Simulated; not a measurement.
# EuBi2Cd2, PBE: a self-consistent calculation at fixed positions

Program: an electronic-structure code (development build), plane waves with its own PAW datasets. The cell is a known structure type with other elements put in, then strained and with its atoms displaced. It was generated, and needn't be a real material.

## Input

Lengths are in Å, energies in eV and positions fractional. Keys for the starting density, mixing and convergence are left out.

```yaml
crystal:
  lattice:
    - [4.824963, 0.093051, 0.064793]
    - [-2.331897, 4.258153, 0.046464]
    - [0.106411, 0.14955, 8.155488]
  atoms:
    - { symbol: Eu, position: [0.983903, 0.984937, 0.001078] }
    - { symbol: Bi, position: [0.68657, 0.346263, 0.245174] }
    - { symbol: Bi, position: [0.317657, 0.663623, 0.750595] }
    - { symbol: Cd, position: [0.687262, 0.335936, 0.638655] }
    - { symbol: Cd, position: [0.338334, 0.673441, 0.373004] }
kpoints:
  mp_grid: { grid: [4, 4, 3], shift: [0.5, 0.0, 0.0] }
magnetization:
  spin_polarized: false
scf:
  occupations: { method: fermi_dirac }
  lower_state_search: "off"
hamiltonian:
  pseudopotentials: { kind: paw }
  xc: pbe
basis:
  ecutwfc: 420
```

## Result

- Free energy: -50063.2365 eV per cell, -10012.6473 eV per atom (its zero depends on the PAW datasets)
- Energy extrapolated to zero smearing: -50062.7573 eV per cell
- Valence electrons: 87
- k-points at the start of the run: 24
- Spin: not polarised

Electrons near each atom are the smooth valence density's integral over a sphere (radii in Å: Eu 1.40, Bi 1.40, Cd 1.40). The spheres may overlap, only waves up to 11 Å⁻¹ are summed, and the values aren't ionic charges.

| Atom | Electrons |
|---|---|
| Eu 1 | 14.69 |
| Bi 2 | 12.93 |
| Bi 3 | 12.94 |
| Cd 4 | 18.66 |
| Cd 5 | 18.65 |

Long-wave Fourier components of the smooth valence density, as its integral over the cell times exp(-iG·r), in electrons:

| h k l | d, Å | Re | Im |
|---|---|---|---|
| 0 0 1 | 8.149 | -9.37 | 0.81 |
| 0 1 0 | 4.300 | -15.2 | 2.00 |
| 1 0 0 | 4.274 | -11.0 | 2.55 |
| 1 -1 0 | 4.140 | -17.1 | 0.76 |
| 0 0 2 | 4.075 | -11.8 | -0.48 |
| 0 1 1 | 3.861 | 24.7 | -0.66 |
| 1 0 1 | 3.849 | 18.8 | 2.37 |
| 0 1 -1 | 3.748 | 17.7 | 0.37 |
| 1 0 -1 | 3.724 | 22.7 | 0.43 |
| 1 -1 1 | 3.698 | 24.9 | -3.13 |
| 1 -1 -1 | 3.684 | 19.6 | 0.32 |
| 0 1 2 | 3.012 | -4.15 | 3.03 |
| 1 0 2 | 3.010 | 41.3 | -2.90 |
| 1 -1 2 | 2.911 | -2.82 | 2.82 |

This state isn't known to be the ground state.
